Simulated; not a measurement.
# HgCl2, r2SCAN: a self-consistent calculation at fixed positions

Program: an electronic-structure code (development build), plane waves with its own PAW datasets. The cell is a known structure type with other elements put in, at an estimated volume. It was generated, and needn't be a real material.

## Input

Lengths are in Å, energies in eV and positions fractional. Keys for the starting density, mixing and convergence are left out.

```yaml
crystal:
  lattice:
    - [1.888693, 3.271312, 0.0]
    - [-1.888693, 3.271312, 0.0]
    - [0.0, -2.180871, 5.951372]
  atoms:
    - { symbol: Hg, position: [0.0, 0.0, 0.0] }
    - { symbol: Cl, position: [0.25, 0.25, 0.75] }
    - { symbol: Cl, position: [0.75, 0.75, 0.25] }
kpoints:
  mp_grid: { grid: [6, 6, 3], shift: [0.5, 0.5, 0.5] }
magnetization:
  spin_polarized: false
scf:
  occupations: { method: fermi_dirac }
  lower_state_search: "off"
hamiltonian:
  pseudopotentials: { kind: paw }
  xc: r2scan
basis:
  ecutwfc: 500
```

## Result

- Free energy: -15997.0576 eV per cell, -5332.3525 eV per atom (its zero depends on the PAW datasets)
- Energy extrapolated to zero smearing: -15997.0576 eV per cell
- Valence electrons: 34
- k-points at the start of the run: 33
- Spin: not polarised

Electrons near each atom are the smooth valence density's integral over a sphere (radii in Å: Hg 1.40, Cl 1.28). The spheres may overlap, only waves up to 11 Å⁻¹ are summed, and the values aren't ionic charges.

| Atom | Electrons |
|---|---|
| Hg 1 | 18.46 |
| Cl 2 | 6.21 |
| Cl 3 | 6.21 |

Long-wave Fourier components of the smooth valence density, as the integral over the cell of the density times exp(-iG·r), in electrons:

| h k l | d, Å | Re | Im |
|---|---|---|---|
| 0 0 1 | 5.951 | 17.4 | 0.00 |
| 0 1 0 | 3.218 | 13.1 | 0.00 |
| 1 1 -1 | 3.218 | 13.1 | 0.00 |
| 1 0 0 | 3.218 | 13.1 | 0.00 |
| 0 1 -1 | 3.072 | 5.50 | 0.00 |
| 1 1 0 | 3.072 | 5.50 | 0.00 |
| 1 0 -1 | 3.072 | 5.50 | 0.00 |
| 0 0 2 | 2.976 | 5.56 | 0.00 |
| 0 1 1 | 2.639 | 16.8 | 0.00 |
| 1 1 -2 | 2.639 | 16.8 | 0.00 |
| 1 0 1 | 2.639 | 16.8 | 0.00 |
| 0 1 -2 | 2.412 | 10.0 | 0.00 |
| 1 1 1 | 2.412 | 10.0 | 0.00 |
| 1 0 -2 | 2.412 | 10.0 | 0.00 |

This state isn't known to be the ground state.
